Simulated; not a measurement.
# GaAl3, RPBE with spin-orbit coupling: a self-consistent calculation at fixed positions

Program: an electronic-structure code (development build), plane waves with its own PAW datasets. The cell is a known structure type with other elements put in, at an estimated volume. It was generated, and needn't be a real material.

## Input

Lengths are in Å, energies in eV and positions fractional. Keys for the starting density, mixing and convergence are left out.

```yaml
crystal:
  lattice:
    - [3.847483, 0.0, 0.0]
    - [0.0, 3.847483, 0.0]
    - [0.0, 0.0, 3.847483]
  atoms:
    - { symbol: Ga, position: [0.0, 0.0, 0.0] }
    - { symbol: Al, position: [0.0, 0.5, 0.5] }
    - { symbol: Al, position: [0.5, 0.0, 0.5] }
    - { symbol: Al, position: [0.5, 0.5, 0.0] }
kpoints:
  mp_grid: { grid: [5, 5, 5], shift: [0.5, 0.5, 0.5] }
magnetization:
  noncollinear: true
  spin_orbit: true
scf:
  occupations: { method: fermi_dirac }
hamiltonian:
  pseudopotentials: { kind: paw_fr }
  xc: rpbe
basis:
  ecutwfc: 420
```

## Result

- Free energy: -5409.1667 eV per cell, -1352.2917 eV per atom (its zero depends on the PAW datasets)
- Energy extrapolated to zero smearing: -5409.1368 eV per cell
- Valence electrons: 22
- k-points at the start of the run: 10
- Spin: spinor wavefunctions, with every site's spin moment under 0.01 μB

Electrons near each atom are the smooth valence density's integral over a sphere (radii in Å: Ga 1.40, Al 1.40). The spheres may overlap, only waves up to 11 Å⁻¹ are summed, and the values aren't ionic charges.

| Atom | Electrons |
|---|---|
| Ga 1 | 12.43 |
| Al 2 | 2.40 |
| Al 3 | 2.40 |
| Al 4 | 2.40 |

Long-wave Fourier components of the smooth valence density, as its integral over the cell times exp(-iG·r), in electrons:

| h k l | d, Å | Re | Im |
|---|---|---|---|
| 0 0 1 | 3.848 | 9.10 | 0.00 |
| 0 1 0 | 3.848 | 9.10 | 0.00 |
| 1 0 0 | 3.848 | 9.10 | 0.00 |
| 0 1 1 | 2.721 | 8.33 | 0.00 |
| 0 1 -1 | 2.721 | 8.33 | 0.00 |
| 1 0 1 | 2.721 | 8.33 | 0.00 |
| 1 0 -1 | 2.721 | 8.33 | 0.00 |
| 1 1 0 | 2.721 | 8.33 | 0.00 |
| 1 -1 0 | 2.721 | 8.33 | 0.00 |
| 1 1 1 | 2.221 | 7.30 | 0.00 |
| 1 1 -1 | 2.221 | 7.30 | 0.00 |
| 1 -1 1 | 2.221 | 7.30 | 0.00 |
| 1 -1 -1 | 2.221 | 7.30 | 0.00 |
| 0 0 2 | 1.924 | 6.14 | 0.00 |

This state isn't known to be the ground state.
